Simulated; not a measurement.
# Bi2O2Br2, PBE: a self-consistent calculation at fixed positions

Program: an electronic-structure code (development build), plane waves with its own PAW datasets. The cell is strained, with displaced atoms. It was generated, and needn't be a real material.

## Input

Lengths are in Å, energies in eV and positions fractional. Keys for the starting density, mixing and convergence are left out.

```yaml
crystal:
  lattice:
    - [3.844341, -0.027472, -0.064003]
    - [-0.027472, 3.903167, 0.0143]
    - [-0.132414, 0.029585, 7.812214]
  atoms:
    - { symbol: Bi, position: [0.041629, 0.512138, 0.172136] }
    - { symbol: Bi, position: [0.451627, 0.993384, 0.810758] }
    - { symbol: O, position: [0.99072, 0.987345, 0.029862] }
    - { symbol: O, position: [0.527153, 0.448222, 0.003544] }
    - { symbol: Br, position: [0.094215, 0.463603, 0.663913] }
    - { symbol: Br, position: [0.538582, 0.016759, 0.378392] }
kpoints:
  mp_grid: { grid: [5, 5, 3], shift: [0.5, 0.5, 0.0] }
magnetization:
  spin_polarized: false
scf:
  occupations: { method: fermi_dirac, width: 0.0662 }
  lower_state_search: "off"
hamiltonian:
  pseudopotentials: { kind: paw }
  xc: pbe
basis:
  ecutwfc: 420
```

## Result

- Free energy: -31494.2651 eV per cell, -5249.0442 eV per atom (its zero depends on the PAW datasets)
- Energy extrapolated to zero smearing: -31494.2651 eV per cell
- Valence electrons: 56
- k-points at the start of the run: 38
- Spin: not polarised

Electrons near each atom are the smooth valence density's integral over a sphere (radii in Å: Bi 1.40, O 0.95, Br 1.40). The spheres may overlap, only waves up to 11 Å⁻¹ are summed, and the values aren't ionic charges.

| Atom | Electrons |
|---|---|
| Bi 1 | 12.68 |
| Bi 2 | 12.66 |
| O 3 | 5.61 |
| O 4 | 5.60 |
| Br 5 | 6.24 |
| Br 6 | 6.12 |

Long-wave Fourier components of the smooth valence density, as its integral over the cell times exp(-iG·r), in electrons:

| h k l | d, Å | Re | Im |
|---|---|---|---|
| 0 0 1 | 7.809 | 15.1 | 0.31 |
| 0 0 2 | 3.904 | -4.46 | -2.85 |
| 0 1 0 | 3.903 | 0.41 | -1.46 |
| 1 0 0 | 3.842 | -0.49 | -5.52 |
| 0 1 1 | 3.501 | -0.82 | 9.91 |
| 1 0 -1 | 3.494 | -0.96 | 10.9 |
| 0 1 -1 | 3.481 | -2.22 | -9.90 |
| 1 0 1 | 3.403 | 4.58 | -11.8 |
| 1 0 -2 | 2.786 | 1.50 | 20.3 |
| 0 1 2 | 2.770 | 0.07 | 12.7 |
| 1 -1 0 | 2.757 | -10.0 | -0.46 |
| 0 1 -2 | 2.751 | -0.02 | -15.1 |
| 1 1 0 | 2.719 | -9.38 | 2.82 |
| 1 0 2 | 2.694 | -1.88 | -11.2 |

This state isn't known to be the ground state.
